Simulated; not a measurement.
# LiCoAu2, a composed functional: a self-consistent calculation at fixed positions

Program: an electronic-structure code (development build), plane waves with its own PAW datasets. The cell is a known structure type with other elements put in, at an estimated volume. It was generated, and needn't be a real material.

## Input

Lengths are in Å, energies in eV and positions fractional. Keys for the starting density, mixing and convergence are left out.

```yaml
crystal:
  lattice:
    - [1.645326, 2.849787, 0.0]
    - [-1.645326, 2.849787, 0.0]
    - [0.0, -1.899858, 5.475307]
  atoms:
    - { symbol: Li, position: [0.0, 0.0, 0.0] }
    - { symbol: Co, position: [0.5, 0.5, 0.5] }
    - { symbol: Au, position: [0.2397, 0.2397, 0.7191] }
    - { symbol: Au, position: [0.7603, 0.7603, 0.2809] }
kpoints:
  mp_grid: { grid: [6, 6, 4], shift: [0.0, 0.0, 0.0] }
magnetization:
  spin_polarized: false
scf:
  occupations: { method: fermi_dirac, width: 0.0116 }
  lower_state_search: "off"
hamiltonian:
  pseudopotentials: { kind: paw }
  xc: { exchange: { slater: 0.82, pbe: 0.18 }, correlation: pbe }
basis:
  ecutwfc: 420
```

## Result

- Free energy: -30927.3242 eV per cell, -7731.8310 eV per atom (its zero depends on the PAW datasets)
- Energy extrapolated to zero smearing: -30927.3219 eV per cell
- Valence electrons: 58
- k-points at the start of the run: 47
- Spin: not polarised

Electrons near each atom are the smooth valence density's integral over a sphere (radii in Å: Li 1.40, Co 1.39, Au 1.40). The spheres may overlap, only waves up to 11 Å⁻¹ are summed, and the values aren't ionic charges.

| Atom | Electrons |
|---|---|
| Li 1 | 3.56 |
| Co 2 | 18.20 |
| Au 3 | 18.27 |
| Au 4 | 18.27 |

Long-wave Fourier components of the smooth valence density, as its integral over the cell times exp(-iG·r), in electrons:

| h k l | d, Å | Re | Im |
|---|---|---|---|
| 0 0 1 | 5.475 | -19.1 | 0.00 |
| 1 1 -1 | 2.808 | -8.96 | 0.00 |
| 0 1 0 | 2.808 | -8.96 | 0.00 |
| 1 0 0 | 2.808 | -8.96 | 0.00 |
| 0 0 2 | 2.738 | -5.94 | 0.00 |
| 1 1 0 | 2.692 | -7.19 | 0.00 |
| 0 1 -1 | 2.692 | -7.19 | 0.00 |
| 1 0 -1 | 2.692 | -7.19 | 0.00 |
| 1 1 -2 | 2.341 | 29.6 | 0.00 |
| 0 1 1 | 2.341 | 29.6 | 0.00 |
| 1 0 1 | 2.341 | 29.6 | 0.00 |
| 0 1 -2 | 2.153 | -3.56 | 0.00 |
| 1 0 -2 | 2.153 | -3.56 | 0.00 |
| 1 1 1 | 2.153 | -3.56 | 0.00 |

This state isn't known to be the ground state.
